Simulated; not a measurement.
# LiBO4SiGe2Mg4, r2SCAN: a self-consistent calculation at fixed positions

Program: an electronic-structure code (development build), plane waves with its own PAW datasets. The cell is a stack of two films. It was generated, and needn't be a real material.

## Input

Lengths are in Å, energies in eV and positions fractional. Keys for the starting density, mixing and convergence are left out.

```yaml
crystal:
  lattice:
    - [4.534068, 0.067213, 0.038577]
    - [2.106774, -3.733184, 0.049328]
    - [0.097897, -0.092073, 11.251998]
  atoms:
    - { symbol: Li, position: [0.106947, 0.628421, 0.202217] }
    - { symbol: B, position: [0.785643, 0.263756, 0.28666] }
    - { symbol: O, position: [0.747398, 0.544415, 0.139812] }
    - { symbol: O, position: [0.415896, 0.096993, 0.232831] }
    - { symbol: O, position: [0.498574, 0.140856, 0.045981] }
    - { symbol: O, position: [0.138653, 0.965468, 0.088116] }
    - { symbol: Si, position: [0.823326, 0.265626, 0.039496] }
    - { symbol: Ge, position: [0.924145, 0.135998, 0.494761] }
    - { symbol: Ge, position: [0.215903, 0.49967, 0.804316] }
    - { symbol: Mg, position: [0.184401, 0.505286, 0.580996] }
    - { symbol: Mg, position: [0.535604, 0.860779, 0.886605] }
    - { symbol: Mg, position: [0.554623, 0.797591, 0.414228] }
    - { symbol: Mg, position: [0.882882, 0.152556, 0.735482] }
kpoints:
  mp_grid: { grid: [5, 5, 2], shift: [0.5, 0.0, 0.5] }
magnetization:
  spin_polarized: false
scf:
  occupations: { method: cold, width: 0.0733 }
  lower_state_search: "off"
hamiltonian:
  pseudopotentials: { kind: paw }
  xc: r2scan
basis:
  ecutwfc: 500
```

## Result

- Free energy: -19580.2649 eV per cell, -1506.1742 eV per atom (its zero depends on the PAW datasets)
- Energy extrapolated to zero smearing: -19580.2649 eV per cell
- Valence electrons: 102
- k-points at the start of the run: 25
- Spin: not polarised

Electrons near each atom are the smooth valence density's integral over a sphere (radii in Å: Li 1.40, B 1.15, O 0.95, Si 1.40, Ge 1.40, Mg 1.40). The spheres may overlap, only waves up to 11 Å⁻¹ are summed, and the values aren't ionic charges.

| Atom | Electrons |
|---|---|
| Li 1 | 3.21 |
| B 2 | 2.10 |
| O 3 | 5.79 |
| O 4 | 5.38 |
| O 5 | 5.59 |
| O 6 | 5.87 |
| Si 7 | 6.53 |
| Ge 8 | 13.15 |
| Ge 9 | 13.14 |
| Mg 10 | 9.14 |
| Mg 11 | 9.03 |
| Mg 12 | 8.95 |
| Mg 13 | 9.05 |

Long-wave Fourier components of the smooth valence density, as its integral over the cell times exp(-iG·r), in electrons:

| h k l | d, Å | Re | Im |
|---|---|---|---|
| 0 0 1 | 11.250 | -0.40 | 6.40 |
| 0 0 2 | 5.625 | 3.10 | -0.60 |
| 1 0 0 | 3.982 | 2.82 | -2.97 |
| 1 1 0 | 3.784 | -1.12 | -1.55 |
| 0 1 0 | 3.764 | 5.85 | -7.02 |
| 1 0 1 | 3.762 | -4.38 | 6.35 |
| 0 0 3 | 3.750 | -24.9 | -13.0 |
| 1 0 -1 | 3.745 | -21.7 | -13.5 |
| 1 1 1 | 3.612 | -24.2 | 6.34 |
| 0 1 1 | 3.587 | 4.43 | -6.05 |
| 1 1 -1 | 3.562 | 4.67 | -3.79 |
| 0 1 -1 | 3.551 | -1.62 | 13.7 |
| 1 0 2 | 3.261 | -2.92 | -8.97 |
| 1 0 -2 | 3.239 | 2.24 | 21.0 |

This state isn't known to be the ground state.
